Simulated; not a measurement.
# N2Nb2Cr2, a composed functional: a self-consistent calculation at fixed positions

Program: an electronic-structure code (development build), plane waves with its own PAW datasets. The cell is strained, with displaced atoms. It was generated, and needn't be a real material.

## Input

Lengths are in Å, energies in eV and positions fractional. Keys for the starting density, mixing and convergence are left out.

```yaml
crystal:
  lattice:
    - [2.927169, -0.074857, 0.013199]
    - [-0.074857, 3.178154, 0.006726]
    - [0.032123, 0.016368, 7.478694]
  atoms:
    - { symbol: "N", position: [0.005411, 0.539676, 0.332636] }
    - { symbol: "N", position: [0.508431, 0.9817, 0.633249] }
    - { symbol: Nb, position: [0.983166, 0.4688, 0.668902] }
    - { symbol: Nb, position: [0.47029, 0.041353, 0.34035] }
    - { symbol: Cr, position: [0.972324, 0.478268, 0.074252] }
    - { symbol: Cr, position: [0.458052, 0.982497, 0.904524] }
kpoints:
  mp_grid: { grid: [4, 4, 2], shift: [0, 0, 0] }
magnetization:
  spin_polarized: false
scf:
  occupations: { method: fermi_dirac }
hamiltonian:
  pseudopotentials: { kind: paw }
  xc:
    exchange: pbe
    correlation: pbe
    exx: { coeff: 0.372, omega: 0.177 }
basis:
  ecutwfc: 420
```

## Result

The hybrid ran on the mesh above. Its free energy and density were then corrected to a 6×6×3 mesh, by adding the change that a PBE run showed between the two meshes.

- Free energy: -16631.6055 eV per cell, -2771.9343 eV per atom (its zero depends on the PAW datasets)
- Valence electrons: 64
- k-points at the start of the run: 20
- Spin: not polarised

Electrons near each atom are the smooth valence density's integral over a sphere (radii in Å: N 1.02, Nb 1.40, Cr 1.40). The spheres may overlap, only waves up to 11 Å⁻¹ are summed, and the values aren't ionic charges.

| Atom | Electrons |
|---|---|
| N 1 | 5.15 |
| N 2 | 5.17 |
| Nb 3 | 11.63 |
| Nb 4 | 11.67 |
| Cr 5 | 13.84 |
| Cr 6 | 13.85 |

Long-wave Fourier components of the smooth valence density, as the integral over the cell of the density times exp(-iG·r), in electrons:

| h k l | d, Å | Re | Im |
|---|---|---|---|
| 0 0 1 | 7.478 | 5.19 | 1.25 |
| 0 0 2 | 3.739 | 0.00 | 1.37 |
| 0 1 0 | 3.175 | 0.04 | -2.24 |
| 0 1 1 | 2.928 | -2.49 | 4.10 |
| 1 0 0 | 2.925 | 0.27 | -1.27 |
| 0 1 -1 | 2.918 | -0.48 | -3.02 |
| 1 0 1 | 2.732 | 1.75 | -3.75 |
| 1 0 -1 | 2.715 | 1.29 | 3.13 |
| 0 0 3 | 2.493 | 15.2 | 0.69 |
| 0 1 2 | 2.426 | -1.79 | 17.6 |
| 0 1 -2 | 2.415 | 1.46 | -16.7 |
| 1 0 2 | 2.314 | 4.57 | -15.9 |
| 1 0 -2 | 2.294 | -4.10 | 16.1 |
| 1 -1 0 | 2.206 | -27.4 | -2.98 |

This state isn't known to be the ground state. Spin polarisation was switched off, and a magnetic state may lie much lower.
